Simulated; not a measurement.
# Pt4P8, PBE: a self-consistent calculation at fixed positions

Program: an electronic-structure code (development build), plane waves with its own PAW datasets. The cell matches entry 1539188 of the Crystallography Open Database, at 1.034 times its volume per atom.

## Input

Lengths are in Å, energies in eV and positions fractional. Keys for the starting density, mixing and convergence are left out.

```yaml
crystal:
  lattice:
    - [5.757563, 0.0, 0.0]
    - [0.0, 5.757563, 0.0]
    - [0.0, 0.0, 5.757563]
  atoms:
    - { symbol: Pt, position: [0.0, 0.0, 0.0] }
    - { symbol: Pt, position: [0.5, 0.0, 0.5] }
    - { symbol: Pt, position: [0.5, 0.5, 0.0] }
    - { symbol: Pt, position: [0.0, 0.5, 0.5] }
    - { symbol: P, position: [0.38, 0.38, 0.38] }
    - { symbol: P, position: [0.12, 0.62, 0.88] }
    - { symbol: P, position: [0.88, 0.12, 0.62] }
    - { symbol: P, position: [0.62, 0.88, 0.12] }
    - { symbol: P, position: [0.62, 0.62, 0.62] }
    - { symbol: P, position: [0.88, 0.38, 0.12] }
    - { symbol: P, position: [0.12, 0.88, 0.38] }
    - { symbol: P, position: [0.38, 0.12, 0.88] }
kpoints:
  mp_grid: { grid: [3, 3, 3], shift: [0.5, 0.5, 0.5] }
magnetization:
  spin_polarized: false
scf:
  occupations: { method: fermi_dirac, width: 0.053 }
  lower_state_search: "off"
hamiltonian:
  pseudopotentials: { kind: paw }
  xc: pbe
basis:
  ecutwfc: 420
```

## Result

- Free energy: -56145.4517 eV per cell, -4678.7876 eV per atom (its zero depends on the PAW datasets)
- Energy extrapolated to zero smearing: -56145.4517 eV per cell
- Valence electrons: 112
- k-points at the start of the run: 4
- Spin: not polarised

Electrons near each atom are the smooth valence density's integral over a sphere (radii in Å: Pt 1.40, P 1.39). The spheres may overlap, only waves up to 11 Å⁻¹ are summed, and the values aren't ionic charges.

| Atom | Electrons |
|---|---|
| Pt 1 | 17.39 |
| Pt 2 | 17.39 |
| Pt 3 | 17.39 |
| Pt 4 | 17.39 |
| P 5 | 4.79 |
| P 6 | 4.79 |
| P 7 | 4.79 |
| P 8 | 4.79 |
| P 9 | 4.79 |
| P 10 | 4.79 |
| P 11 | 4.79 |
| P 12 | 4.79 |

Long-wave Fourier components of the smooth valence density, as the integral over the cell of the density times exp(-iG·r), in electrons:

| h k l | d, Å | Re | Im |
|---|---|---|---|
| 1 1 1 | 3.324 | 40.5 | 0.00 |
| 1 1 -1 | 3.324 | 40.5 | 0.00 |
| 1 -1 1 | 3.324 | 40.5 | 0.00 |
| 1 -1 -1 | 3.324 | 40.5 | 0.00 |
| 0 0 2 | 2.879 | 42.5 | 0.00 |
| 0 2 0 | 2.879 | 42.5 | 0.00 |
| 2 0 0 | 2.879 | 42.5 | 0.00 |
| 0 2 1 | 2.575 | 6.23 | 0.00 |
| 0 2 -1 | 2.575 | -6.23 | 0.00 |
| 1 0 2 | 2.575 | 6.23 | 0.00 |
| 1 0 -2 | 2.575 | -6.23 | 0.00 |
| 2 1 0 | 2.575 | 6.23 | 0.00 |
| 2 -1 0 | 2.575 | -6.23 | 0.00 |
| 1 1 2 | 2.350 | -3.29 | 0.00 |

This state isn't known to be the ground state.
